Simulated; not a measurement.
# BrO, a composed functional: a self-consistent calculation at fixed positions

Program: an electronic-structure code (development build), plane waves with its own PAW datasets. The system is an isolated atom, molecule or cluster in a periodic box.

## Input

Lengths are in Å, energies in eV and positions fractional. Keys for the starting density, mixing and convergence are left out.

```yaml
crystal:
  lattice:
    - [11.469991, 0.0, 0.0]
    - [0.0, 12.245246, 0.0]
    - [0.0, 0.0, 12.82513]
  atoms:
    - { symbol: Br, position: [0.695171, 0.389157, 0.770725] }
    - { symbol: O, position: [0.664833, 0.217188, 0.66887] }
kpoints:
  mp_grid: { grid: [1, 1, 1], shift: [0.0, 0.0, 0.0] }
magnetization:
  spin_polarized: false
scf:
  occupations: { method: fermi_dirac }
  lower_state_search: "off"
hamiltonian:
  pseudopotentials: { kind: paw }
  xc: { exchange: slater, correlation: lda }
basis:
  ecutwfc: 420
```

## Result

- Free energy: -3241.5145 eV per cell, -1620.7573 eV per atom (its zero depends on the PAW datasets)
- Energy extrapolated to zero smearing: -3241.3921 eV per cell
- Valence electrons: 13
- k-points at the start of the run: 1
- Spin: not polarised

Electrons near each atom are the smooth valence density's integral over a sphere (radii in Å: Br 1.40, O 0.95). The spheres may overlap, only waves up to 11 Å⁻¹ are summed, and the values aren't ionic charges.

| Atom | Electrons |
|---|---|
| Br 1 | 5.64 |
| O 2 | 5.06 |

Long-wave Fourier components of the smooth valence density, as its integral over the cell times exp(-iG·r), in electrons:

| h k l | d, Å | Re | Im |
|---|---|---|---|
| 0 0 1 | 12.825 | -2.10 | 11.7 |
| 0 1 0 | 12.245 | -3.75 | -10.1 |
| 1 0 0 | 11.470 | -5.22 | 11.2 |
| 0 1 1 | 8.857 | 7.81 | -1.37 |
| 0 1 -1 | 8.857 | -10.1 | 5.91 |
| 1 0 1 | 8.550 | -8.90 | -6.36 |
| 1 0 -1 | 8.550 | 11.3 | 2.93 |
| 1 1 0 | 8.371 | 9.59 | 0.88 |
| 1 -1 0 | 8.371 | -7.63 | -7.59 |
| 1 1 1 | 7.010 | -1.89 | 6.45 |
| 1 1 -1 | 7.010 | -0.93 | -10.8 |
| 1 -1 1 | 7.010 | 9.32 | -6.47 |
| 1 -1 -1 | 7.010 | -4.64 | 6.93 |
| 0 0 2 | 6.413 | -8.36 | -3.37 |

This state isn't known to be the ground state.
